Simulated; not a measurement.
# ErB2Os2, a composed functional: a self-consistent calculation at fixed positions

Program: an electronic-structure code (development build), plane waves with its own PAW datasets. The cell is a known structure type with other elements put in, at an estimated volume. It was generated, and needn't be a real material.

## Input

Lengths are in Å, energies in eV and positions fractional. Keys for the starting density, mixing and convergence are left out.

```yaml
crystal:
  lattice:
    - [0.0, 3.843597, 0.0]
    - [3.843597, 0.0, 0.0]
    - [1.921799, 1.921799, -4.494936]
  atoms:
    - { symbol: Er, position: [0.0, 0.0, 0.0] }
    - { symbol: B, position: [0.3726, 0.3726, 0.2548] }
    - { symbol: B, position: [0.6274, 0.6274, 0.7452] }
    - { symbol: Os, position: [0.75, 0.25, 0.5] }
    - { symbol: Os, position: [0.25, 0.75, 0.5] }
kpoints:
  mp_grid: { grid: [5, 5, 4], shift: [0.5, 0.5, 0.0] }
magnetization:
  spin_polarized: false
scf:
  occupations: { method: gaussian, width: 0.1069 }
  lower_state_search: "off"
hamiltonian:
  pseudopotentials: { kind: paw }
  xc: { exchange: { b88: 0.63, rpw86: 0.37 }, correlation: pbe }
basis:
  ecutwfc: 420
```

## Result

- Free energy: -35320.4954 eV per cell, -7064.0991 eV per atom (its zero depends on the PAW datasets)
- Energy extrapolated to zero smearing: -35320.4288 eV per cell
- Valence electrons: 60
- k-points at the start of the run: 33
- Spin: not polarised

Electrons near each atom are the smooth valence density's integral over a sphere (radii in Å: Er 1.40, B 1.15, Os 1.40). The spheres may overlap, only waves up to 11 Å⁻¹ are summed, and the values aren't ionic charges.

| Atom | Electrons |
|---|---|
| Er 1 | 20.20 |
| B 2 | 3.02 |
| B 3 | 3.02 |
| Os 4 | 15.28 |
| Os 5 | 15.28 |

Long-wave Fourier components of the smooth valence density, as its integral over the cell times exp(-iG·r), in electrons:

| h k l | d, Å | Re | Im |
|---|---|---|---|
| 0 0 1 | 4.495 | -6.85 | 0.00 |
| 0 1 0 | 3.534 | 13.6 | 0.00 |
| 0 1 1 | 3.534 | 13.6 | 0.00 |
| 1 0 0 | 3.534 | 13.6 | 0.00 |
| 1 0 1 | 3.534 | 13.6 | 0.00 |
| 1 1 1 | 2.718 | -0.36 | 0.00 |
| 1 -1 0 | 2.718 | -0.36 | 0.00 |
| 0 1 -1 | 2.363 | 13.4 | 0.00 |
| 1 0 -1 | 2.363 | 13.4 | 0.00 |
| 0 1 2 | 2.363 | 13.4 | 0.00 |
| 1 0 2 | 2.363 | 13.4 | 0.00 |
| 1 1 0 | 2.326 | 25.0 | 0.00 |
| 1 -1 1 | 2.326 | 25.0 | 0.00 |
| 1 -1 -1 | 2.326 | 25.0 | 0.00 |

This state isn't known to be the ground state.
